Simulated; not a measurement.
# H2O2CoC2, a composed functional: a self-consistent calculation at fixed positions

Program: an electronic-structure code (development build), plane waves with its own PAW datasets. The cell is a known structure type with other elements put in, at an estimated volume. It was generated, and needn't be a real material.

## Input

Lengths are in Å, energies in eV and positions fractional. Keys for the starting density, mixing and convergence are left out.

```yaml
crystal:
  lattice:
    - [2.61572847, 0.0, 0.0]
    - [-1.30785927, 2.26528649, 0.0]
    - [0.0, 0.0, 27.50589782]
  atoms:
    - { symbol: H, position: [0.66667, 0.33333, 0.38552] }
    - { symbol: O, position: [0.66667, 0.33333, 0.41882] }
    - { symbol: Co, position: [0.0, 0.0, 0.45953] }
    - { symbol: O, position: [0.33333, 0.66667, 0.49966] }
    - { symbol: H, position: [0.33333, 0.66667, 0.53303] }
    - { symbol: C, position: [0.0, 0.0, 0.61502] }
    - { symbol: C, position: [0.66667, 0.33333, 0.61502] }
kpoints:
  mp_grid: { grid: [5, 5, 1], shift: [0, 0, 0] }
magnetization:
  spin_polarized: false
scf:
  occupations: { method: gaussian, width: 0.0234 }
hamiltonian:
  pseudopotentials: { kind: paw }
  xc:
    exchange: hjs_pbesol
    correlation: pbesol
    exx: { coeff: 0.26, omega: 0.23 }
basis:
  ecutwfc: 420
```

## Result

The hybrid ran on the mesh above. Its free energy and density were then corrected to a 8×8×1 mesh, by adding the change that a PBEsol run showed between the two meshes.

- Free energy: -6750.8862 eV per cell, -964.4123 eV per atom (its zero depends on the PAW datasets)
- Valence electrons: 39
- k-points at the start of the run: 5
- Spin: not polarised

Electrons near each atom are the smooth valence density's integral over a sphere (radii in Å: H 0.66, O 0.95, Co 1.39, C 1.06). The spheres may overlap, only waves up to 11 Å⁻¹ are summed, and the values aren't ionic charges.

| Atom | Electrons |
|---|---|
| H 1 | 1.18 |
| O 2 | 6.06 |
| Co 3 | 18.54 |
| O 4 | 6.07 |
| H 5 | 1.17 |
| C 6 | 4.36 |
| C 7 | 4.37 |

Long-wave Fourier components of the smooth valence density, as its integral over the cell times exp(-iG·r), in electrons:

| h k l | d, Å | Re | Im |
|---|---|---|---|
| 0 0 1 | 27.506 | -35.2 | -2.37 |
| 0 0 2 | 13.753 | 25.5 | 6.03 |
| 0 0 3 | 9.169 | -13.9 | -11.1 |
| 0 0 4 | 6.877 | 4.29 | 16.4 |
| 0 0 5 | 5.501 | 0.83 | -19.8 |
| 0 0 6 | 4.584 | -1.68 | 19.6 |
| 0 0 7 | 3.929 | 0.28 | -15.8 |
| 0 0 8 | 3.438 | 0.96 | 9.68 |
| 0 0 9 | 3.056 | -0.58 | -3.67 |
| 0 0 10 | 2.751 | -1.46 | -0.44 |
| 0 0 11 | 2.501 | 4.14 | 1.98 |
| 0 0 12 | 2.292 | -6.20 | -1.60 |
| 1 0 0 | 2.265 | 7.47 | 1.36 |
| 1 -1 0 | 2.265 | 7.47 | -1.36 |

This state isn't known to be the ground state.
